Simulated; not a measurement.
# Os2O4, LDA: a self-consistent calculation at fixed positions

Program: an electronic-structure code (development build), plane waves with its own PAW datasets. The cell is a known structure type with other elements put in, at an estimated volume. It was generated, and needn't be a real material.

## Input

Lengths are in Å, energies in eV and positions fractional. Keys for the starting density, mixing and convergence are left out.

```yaml
crystal:
  lattice:
    - [4.72064493, 0.0, 0.0]
    - [0.0, 4.72064493, 0.0]
    - [0.0, 0.0, 3.10312386]
  atoms:
    - { symbol: Os, position: [0.0, 0.0, 0.0], spin: 4.0 }
    - { symbol: Os, position: [0.5, 0.5, 0.5], spin: 4.0 }
    - { symbol: O, position: [0.304, 0.304, 0.0] }
    - { symbol: O, position: [0.696, 0.696, 0.0] }
    - { symbol: O, position: [0.804, 0.196, 0.5] }
    - { symbol: O, position: [0.196, 0.804, 0.5] }
kpoints:
  mp_grid: { grid: [4, 4, 6], shift: [0.5, 0.5, 0.5] }
magnetization:
  spin_polarized: true
scf:
  occupations: { method: fermi_dirac, width: 0.0129 }
hamiltonian:
  pseudopotentials: { kind: paw }
  xc: lda
basis:
  ecutwfc: 420
```

## Result

- Free energy: -24453.1871 eV per cell, -4075.5312 eV per atom (its zero depends on the PAW datasets)
- Energy extrapolated to zero smearing: -24453.1861 eV per cell
- Valence electrons: 56
- k-points at the start of the run: 9
- Spin: collinear
- Total spin moment of the cell: about 0.8 μB

Electrons near each atom are the smooth valence density's integral over a sphere (radii in Å: Os 1.40, O 0.95). The spheres may overlap, only waves up to 11 Å⁻¹ are summed, and the values aren't ionic charges. The spin moments are the program's own, from other spheres that don't overlap.

| Atom | Electrons | Spin moment, μB |
|---|---|---|
| Os 1 | 15.15 | 0.23 |
| Os 2 | 15.15 | 0.23 |
| O 3 | 5.69 | 0.04 |
| O 4 | 5.69 | 0.04 |
| O 5 | 5.69 | 0.04 |
| O 6 | 5.69 | 0.04 |

Long-wave Fourier components of the smooth valence density, as its integral over the cell times exp(-iG·r), in electrons:

| h k l | d, Å | Re | Im |
|---|---|---|---|
| 1 1 0 | 3.338 | 21.7 | 0.00 |
| 1 -1 0 | 3.338 | 21.7 | 0.00 |
| 0 1 1 | 2.593 | 9.98 | 0.00 |
| 0 1 -1 | 2.593 | 9.98 | 0.00 |
| 1 0 1 | 2.593 | 9.98 | 0.00 |
| 1 0 -1 | 2.593 | 9.98 | 0.00 |
| 0 2 0 | 2.360 | 2.32 | 0.00 |
| 2 0 0 | 2.360 | 2.32 | 0.00 |
| 1 1 1 | 2.273 | -12.2 | 0.00 |
| 1 1 -1 | 2.273 | -12.2 | 0.00 |
| 1 -1 1 | 2.273 | 12.2 | 0.00 |
| 1 -1 -1 | 2.273 | 12.2 | 0.00 |
| 1 2 0 | 2.111 | 7.60 | 0.00 |
| 1 -2 0 | 2.111 | -7.60 | 0.00 |

This state isn't known to be the ground state.
